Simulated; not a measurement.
# Mg2RbLi, PBE: a self-consistent calculation at fixed positions

Program: an electronic-structure code (development build), plane waves with its own PAW datasets. The cell is a known structure type with other elements put in, then strained and with its atoms displaced. It was generated, and needn't be a real material.

## Input

Lengths are in Å, energies in eV and positions fractional. Keys for the starting density, mixing and convergence are left out.

```yaml
crystal:
  lattice:
    - [0.035873, 3.65786, 3.706912]
    - [3.608121, 0.007538, 3.735247]
    - [3.544211, 3.622286, 0.071447]
  atoms:
    - { symbol: Mg, position: [0.209411, 0.24531, 0.290955] }
    - { symbol: Mg, position: [0.793171, 0.711661, 0.783512] }
    - { symbol: Rb, position: [0.964845, 0.01952, 0.994716] }
    - { symbol: Li, position: [0.475706, 0.497116, 0.50912] }
kpoints:
  mp_grid: { grid: [4, 4, 5], shift: [0.5, 0.5, 0.0] }
magnetization:
  spin_polarized: false
scf:
  occupations: { method: gaussian, width: 0.0297 }
  lower_state_search: "off"
hamiltonian:
  pseudopotentials: { kind: paw }
  xc: pbe
basis:
  ecutwfc: 420
```

## Result

- Free energy: -7317.2894 eV per cell, -1829.3223 eV per atom (its zero depends on the PAW datasets)
- Energy extrapolated to zero smearing: -7317.2892 eV per cell
- Valence electrons: 32
- k-points at the start of the run: 40
- Spin: not polarised

Electrons near each atom are the smooth valence density's integral over a sphere (radii in Å: Mg 1.40, Rb 1.40, Li 1.40). The spheres may overlap, only waves up to 11 Å⁻¹ are summed, and the values aren't ionic charges.

| Atom | Electrons |
|---|---|
| Mg 1 | 8.89 |
| Mg 2 | 8.89 |
| Rb 3 | 7.61 |
| Li 4 | 2.63 |

Long-wave Fourier components of the smooth valence density, as its integral over the cell times exp(-iG·r), in electrons:

| h k l | d, Å | Re | Im |
|---|---|---|---|
| 1 1 1 | 4.230 | 1.35 | 0.71 |
| 0 1 0 | 4.219 | 1.78 | -0.94 |
| 1 0 0 | 4.175 | 7.63 | 0.86 |
| 0 0 1 | 4.120 | 3.08 | 0.37 |
| 1 1 0 | 3.684 | -7.92 | -1.07 |
| 1 0 1 | 3.636 | -7.45 | 5.02 |
| 0 1 1 | 3.557 | -7.97 | 0.96 |
| 2 1 1 | 2.603 | 16.8 | 0.21 |
| 1 2 1 | 2.595 | 18.2 | 0.62 |
| 0 1 -1 | 2.573 | 17.1 | 4.32 |
| 1 -1 0 | 2.553 | 16.8 | -0.40 |
| 1 1 2 | 2.533 | 17.1 | -3.69 |
| 1 0 -1 | 2.524 | 16.9 | 3.74 |
| 2 2 1 | 2.235 | 4.49 | 0.21 |

This state isn't known to be the ground state.
